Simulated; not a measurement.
# Li2Yb2F8, r2SCAN: a self-consistent calculation at fixed positions

Program: an electronic-structure code (development build), plane waves with its own PAW datasets. The cell is a slab in vacuum. It was generated, and needn't be a real material.

## Input

Lengths are in Å, energies in eV and positions fractional. Keys for the starting density, mixing and convergence are left out.

```yaml
crystal:
  lattice:
    - [5.052427, 0.0, 0.0]
    - [-0.13465, 5.366623, 0.0]
    - [0.0, 0.0, 21.51921197]
  atoms:
    - { symbol: Li, position: [0.640738, 0.407657, 0.60304698] }
    - { symbol: Li, position: [0.634383, 0.891128, 0.49341996] }
    - { symbol: Yb, position: [0.149388, 0.906987, 0.60500412] }
    - { symbol: Yb, position: [0.150144, 0.412456, 0.48617396] }
    - { symbol: F, position: [0.815937, 0.624541, 0.4391925] }
    - { symbol: F, position: [0.358825, 0.285464, 0.56271577] }
    - { symbol: F, position: [0.499802, 0.199263, 0.44007915] }
    - { symbol: F, position: [0.875396, 0.584015, 0.56835835] }
    - { symbol: F, position: [0.98021, 0.236758, 0.39499588] }
    - { symbol: F, position: [0.921745, 0.118165, 0.52951885] }
    - { symbol: F, position: [0.34241, 0.664434, 0.39853549] }
    - { symbol: F, position: [0.428906, 0.723318, 0.53320972] }
kpoints:
  mp_grid: { grid: [4, 4, 1], shift: [0.5, 0.0, 0.0] }
magnetization:
  spin_polarized: false
scf:
  occupations: { method: fermi_dirac, width: 0.0121 }
  lower_state_search: standard
hamiltonian:
  pseudopotentials: { kind: paw }
  xc: r2scan
efield:
  axis: 3
  dipole_correction: true
  amplitude: -0.006
basis:
  ecutwfc: 500
```

## Result

- Free energy: -34506.3839 eV per cell, -2875.5320 eV per atom (its zero depends on the PAW datasets)
- Energy extrapolated to zero smearing: -34506.3714 eV per cell
- Valence electrons: 110
- k-points at the start of the run: 8
- Spin: not polarised

Electrons near each atom are the smooth valence density's integral over a sphere (radii in Å: Li 1.40, Yb 1.40, F 0.96). The spheres may overlap, only waves up to 11 Å⁻¹ are summed, and the values aren't ionic charges.

| Atom | Electrons |
|---|---|
| Li 1 | 4.03 |
| Li 2 | 4.16 |
| Yb 3 | 21.98 |
| Yb 4 | 21.96 |
| F 5 | 6.59 |
| F 6 | 6.80 |
| F 7 | 6.59 |
| F 8 | 6.76 |
| F 9 | 6.45 |
| F 10 | 6.77 |
| F 11 | 6.44 |
| F 12 | 6.78 |

Long-wave Fourier components of the smooth valence density, as the integral over the cell of the density times exp(-iG·r), in electrons:

| h k l | d, Å | Re | Im |
|---|---|---|---|
| 0 0 1 | 21.519 | -98.2 | 8.55 |
| 0 0 2 | 10.760 | 67.7 | -13.0 |
| 0 0 3 | 7.173 | -30.5 | 12.0 |
| 0 0 4 | 5.380 | -0.54 | -6.56 |
| 0 1 0 | 5.367 | -9.25 | -2.72 |
| 0 1 1 | 5.207 | 3.36 | 15.3 |
| 0 1 -1 | 5.207 | 18.7 | -6.76 |
| 1 0 0 | 5.051 | 20.1 | -28.0 |
| 1 0 1 | 4.917 | -10.2 | 29.5 |
| 1 0 -1 | 4.917 | -24.4 | 19.0 |
| 0 1 2 | 4.802 | -3.07 | -25.7 |
| 0 1 -2 | 4.802 | -27.3 | 9.35 |
| 1 0 2 | 4.572 | -0.91 | -23.1 |
| 1 0 -2 | 4.572 | 21.2 | -6.58 |

This state isn't known to be the ground state.
